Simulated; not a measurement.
# S2NbCu, revPBE: a self-consistent calculation at fixed positions

Program: an electronic-structure code (development build), plane waves with its own PAW datasets. The cell is a known structure type with other elements put in, at an estimated volume. It was generated, and needn't be a real material.

## Input

Lengths are in Å, energies in eV and positions fractional. Keys for the starting density, mixing and convergence are left out.

```yaml
crystal:
  lattice:
    - [3.598217, 0.0, 0.0]
    - [-1.799108, 3.11615, 0.0]
    - [-1.799108, 1.038717, 6.341913]
  atoms:
    - { symbol: S, position: [0.0, 0.0, 0.0] }
    - { symbol: S, position: [0.13, 0.87, 0.39] }
    - { symbol: Nb, position: [0.74, 0.26, 0.22] }
    - { symbol: Cu, position: [0.26, 0.74, 0.78] }
kpoints:
  mp_grid: { grid: [6, 6, 3], shift: [0.0, 0.0, 0.0] }
magnetization:
  spin_polarized: false
scf:
  occupations: { method: fermi_dirac }
  lower_state_search: "off"
hamiltonian:
  pseudopotentials: { kind: paw }
  xc: revpbe
basis:
  ecutwfc: 420
```

## Result

- Free energy: -12996.2663 eV per cell, -3249.0666 eV per atom (its zero depends on the PAW datasets)
- Energy extrapolated to zero smearing: -12996.2455 eV per cell
- Valence electrons: 44
- k-points at the start of the run: 34
- Spin: not polarised

Electrons near each atom are the smooth valence density's integral over a sphere (radii in Å: S 1.32, Nb 1.40, Cu 1.40). The spheres may overlap, only waves up to 11 Å⁻¹ are summed, and the values aren't ionic charges.

| Atom | Electrons |
|---|---|
| S 1 | 5.64 |
| S 2 | 5.80 |
| Nb 3 | 11.69 |
| Cu 4 | 18.32 |

Long-wave Fourier components of the smooth valence density, as its integral over the cell times exp(-iG·r), in electrons:

| h k l | d, Å | Re | Im |
|---|---|---|---|
| 0 0 1 | 6.342 | 6.47 | 3.47 |
| 0 0 2 | 3.171 | -17.2 | 5.65 |
| 0 1 0 | 3.075 | 3.26 | 9.70 |
| 1 -1 -1 | 3.075 | 3.26 | 9.70 |
| 1 0 0 | 3.075 | 3.26 | -9.70 |
| 0 1 1 | 2.961 | -18.6 | -1.59 |
| 1 0 -1 | 2.961 | -18.6 | 1.59 |
| 1 -1 0 | 2.961 | -18.6 | -1.59 |
| 0 1 -1 | 2.607 | 18.7 | 1.72 |
| 1 -1 -2 | 2.607 | 18.7 | 1.72 |
| 1 0 1 | 2.607 | 18.7 | -1.72 |
| 0 1 2 | 2.411 | -4.96 | -6.22 |
| 1 -1 1 | 2.411 | -4.96 | -6.22 |
| 1 0 -2 | 2.411 | -4.96 | 6.22 |

This state isn't known to be the ground state.
